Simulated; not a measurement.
# Cs2S4Ag6, a composed functional: a self-consistent calculation at fixed positions

Program: an electronic-structure code (development build), plane waves with its own PAW datasets. The cell is strained, with displaced atoms. It was generated, and needn't be a real material.

## Input

Lengths are in Å, energies in eV and positions fractional. Keys for the starting density, mixing and convergence are left out.

```yaml
crystal:
  lattice:
    - [0.002557, 4.482048, -0.054511]
    - [8.034238, -2.236242, 0.094182]
    - [3.417812, 0.106258, -8.238586]
  atoms:
    - { symbol: Cs, position: [0.148109, 0.31034, 0.948932] }
    - { symbol: Cs, position: [0.902068, 0.708295, 0.035665] }
    - { symbol: S, position: [0.21818, 0.372896, 0.333646] }
    - { symbol: S, position: [0.848358, 0.63852, 0.66654] }
    - { symbol: Ag, position: [0.581476, 0.199192, 0.348876] }
    - { symbol: Ag, position: [0.370704, 0.802704, 0.663881] }
    - { symbol: Ag, position: [0.715403, 0.438758, 0.577874] }
    - { symbol: Ag, position: [0.277178, 0.648131, 0.419648] }
    - { symbol: Ag, position: [0.069007, 0.088636, 0.613009] }
    - { symbol: Ag, position: [0.935189, 0.881782, 0.405358] }
    - { symbol: S, position: [0.502002, 0.029879, 0.776166] }
    - { symbol: S, position: [0.498541, 0.96078, 0.247245] }
kpoints:
  mp_grid: { grid: [4, 3, 2], shift: [0.5, 0.0, 0.5] }
magnetization:
  spin_polarized: false
scf:
  occupations: { method: fermi_dirac }
  lower_state_search: "off"
hamiltonian:
  pseudopotentials: { kind: paw }
  xc: { exchange: { pbe: 0.34, rpbe: 0.66 }, correlation: vwn5 }
basis:
  ecutwfc: 420
```

## Result

- Free energy: -61067.6074 eV per cell, -5088.9673 eV per atom (its zero depends on the PAW datasets)
- Energy extrapolated to zero smearing: -61067.6071 eV per cell
- Valence electrons: 156
- k-points at the start of the run: 12
- Spin: not polarised

Electrons near each atom are the smooth valence density's integral over a sphere (radii in Å: Cs 1.40, S 1.32, Ag 1.40). The spheres may overlap, only waves up to 11 Å⁻¹ are summed, and the values aren't ionic charges.

| Atom | Electrons |
|---|---|
| Cs 1 | 6.71 |
| Cs 2 | 6.72 |
| S 3 | 5.33 |
| S 4 | 5.83 |
| Ag 5 | 18.12 |
| Ag 6 | 18.20 |
| Ag 7 | 18.34 |
| Ag 8 | 18.17 |
| Ag 9 | 18.05 |
| Ag 10 | 18.16 |
| S 11 | 5.37 |
| S 12 | 5.44 |

Long-wave Fourier components of the smooth valence density, as the integral over the cell of the density times exp(-iG·r), in electrons:

| h k l | d, Å | Re | Im |
|---|---|---|---|
| 0 0 1 | 8.265 | -69.4 | 2.78 |
| 0 1 0 | 7.448 | 11.2 | 10.9 |
| 0 1 1 | 6.990 | -10.4 | -7.73 |
| 0 1 -1 | 4.721 | 2.02 | -7.47 |
| 0 1 2 | 4.378 | -14.1 | 6.44 |
| 1 -1 0 | 4.301 | -9.12 | -11.9 |
| 1 0 0 | 4.281 | 0.20 | -5.99 |
| 0 0 2 | 4.132 | 8.63 | 2.31 |
| 1 0 1 | 4.024 | 4.70 | 4.69 |
| 0 2 1 | 4.005 | -6.23 | 12.1 |
| 1 -1 -1 | 3.955 | 3.09 | 6.24 |
| 0 2 0 | 3.724 | -9.95 | -0.92 |
| 1 -1 1 | 3.689 | 2.94 | 10.3 |
| 1 0 -1 | 3.612 | -4.29 | -3.10 |

This state isn't known to be the ground state.
